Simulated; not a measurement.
# SY, a composed functional: a self-consistent calculation at fixed positions

Program: an electronic-structure code (development build), plane waves with its own PAW datasets. The cell is a known structure type with other elements put in, at an estimated volume. It was generated, and needn't be a real material.

## Input

Lengths are in Å, energies in eV and positions fractional. Keys for the starting density, mixing and convergence are left out.

```yaml
crystal:
  lattice:
    - [0.0, 2.801255, 2.801255]
    - [2.801255, 0.0, 2.801255]
    - [2.801255, 2.801255, 0.0]
  atoms:
    - { symbol: S, position: [0.0, 0.0, 0.0] }
    - { symbol: "Y", position: [0.5, 0.5, 0.5] }
kpoints:
  mp_grid: { grid: [3, 3, 3], shift: [0, 0, 0] }
magnetization:
  spin_polarized: false
scf:
  occupations: { method: fermi_dirac }
hamiltonian:
  pseudopotentials: { kind: paw }
  xc: { exchange: pbesol, correlation: pbesol, exx: { coeff: 0.136 } }
basis:
  ecutwfc: 420
```

## Result

The hybrid ran on the mesh above. Its free energy and density were then corrected to a 6×6×6 mesh, by adding the change that a PBEsol run showed between the two meshes.

- Free energy: -4696.8097 eV per cell, -2348.4049 eV per atom (its zero depends on the PAW datasets)
- Valence electrons: 17
- k-points at the start of the run: 4
- Spin: not polarised

Electrons near each atom are the smooth valence density's integral over a sphere (radii in Å: S 1.32, Y 1.40). The spheres may overlap, only waves up to 11 Å⁻¹ are summed, and the values aren't ionic charges.

| Atom | Electrons |
|---|---|
| S 1 | 5.46 |
| Y 2 | 8.89 |

Long-wave Fourier components of the smooth valence density, as its integral over the cell times exp(-iG·r), in electrons:

| h k l | d, Å | Re | Im |
|---|---|---|---|
| 0 0 1 | 3.235 | -2.69 | 0.00 |
| 0 1 0 | 3.235 | -2.69 | 0.00 |
| 1 0 0 | 3.235 | -2.69 | 0.00 |
| 1 1 1 | 3.235 | -2.69 | 0.00 |
| 0 1 1 | 2.801 | 7.12 | 0.00 |
| 1 0 1 | 2.801 | 7.12 | 0.00 |
| 1 1 0 | 2.801 | 7.12 | 0.00 |
| 1 2 1 | 1.981 | 3.53 | 0.00 |
| 2 1 1 | 1.981 | 3.53 | 0.00 |
| 0 1 -1 | 1.981 | 3.53 | 0.00 |
| 1 0 -1 | 1.981 | 3.53 | 0.00 |
| 1 1 2 | 1.981 | 3.53 | 0.00 |
| 1 -1 0 | 1.981 | 3.53 | 0.00 |
| 1 2 2 | 1.689 | -1.69 | 0.00 |

This state isn't known to be the ground state.
